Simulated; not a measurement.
# Co2VGa, r2SCAN with spin-orbit coupling: a self-consistent calculation at fixed positions

Program: an electronic-structure code (development build), plane waves with its own PAW datasets. The cell is strained, with displaced atoms. It was generated, and needn't be a real material.

## Input

Lengths are in Å, energies in eV and positions fractional. Keys for the starting density, mixing and convergence are left out.

```yaml
crystal:
  lattice:
    - [-0.009253, 2.769284, 2.810531]
    - [2.832815, -0.02295, 2.824228]
    - [2.860437, 2.810603, -0.050572]
  atoms:
    - { symbol: Co, position: [0.285263, 0.263081, 0.23914] }
    - { symbol: Co, position: [0.765147, 0.763151, 0.75231] }
    - { symbol: V, position: [0.432656, 0.532029, 0.493701] }
    - { symbol: Ga, position: [0.957993, 0.035142, 0.011939] }
kpoints:
  mp_grid: { grid: [6, 6, 5], shift: [0.0, 0.0, 0.5] }
magnetization:
  noncollinear: true
  spin_orbit: true
scf:
  occupations: { method: fermi_dirac, width: 0.059 }
hamiltonian:
  pseudopotentials: { kind: paw_fr }
  xc: r2scan
basis:
  ecutwfc: 500
```

## Result

- Free energy: -16964.3962 eV per cell, -4241.0990 eV per atom (its zero depends on the PAW datasets)
- Energy extrapolated to zero smearing: -16964.3672 eV per cell
- Valence electrons: 60
- k-points at the start of the run: 92
- Spin: spinor wavefunctions, with every site's spin moment under 0.01 μB

Electrons near each atom are the smooth valence density's integral over a sphere (radii in Å: Co 1.39, V 1.40, Ga 1.40). The spheres may overlap, only waves up to 11 Å⁻¹ are summed, and the values aren't ionic charges.

| Atom | Electrons |
|---|---|
| Co 1 | 17.27 |
| Co 2 | 17.21 |
| V 3 | 12.75 |
| Ga 4 | 12.78 |

Long-wave Fourier components of the smooth valence density, as the integral over the cell of the density times exp(-iG·r), in electrons:

| h k l | d, Å | Re | Im |
|---|---|---|---|
| 0 0 1 | 3.316 | 1.77 | -1.05 |
| 0 1 0 | 3.273 | 0.65 | -0.32 |
| 1 0 0 | 3.251 | -0.50 | -0.90 |
| 1 1 1 | 3.237 | 1.57 | -2.72 |
| 0 1 1 | 2.851 | -8.21 | -2.54 |
| 1 1 0 | 2.842 | -7.21 | 8.08 |
| 1 0 1 | 2.801 | -8.53 | 8.47 |
| 1 0 -1 | 2.026 | 30.8 | 0.91 |
| 0 1 -1 | 2.018 | 31.6 | -4.47 |
| 1 1 2 | 2.004 | 31.1 | -2.63 |
| 1 2 1 | 2.000 | 30.6 | -6.97 |
| 1 -1 0 | 1.992 | 29.6 | 5.03 |
| 2 1 1 | 1.973 | 28.4 | -1.80 |
| 1 1 -1 | 1.730 | -0.17 | 0.31 |

A later search on this cell and these settings reached a state 113 meV per atom lower, so the state above isn't the ground state.
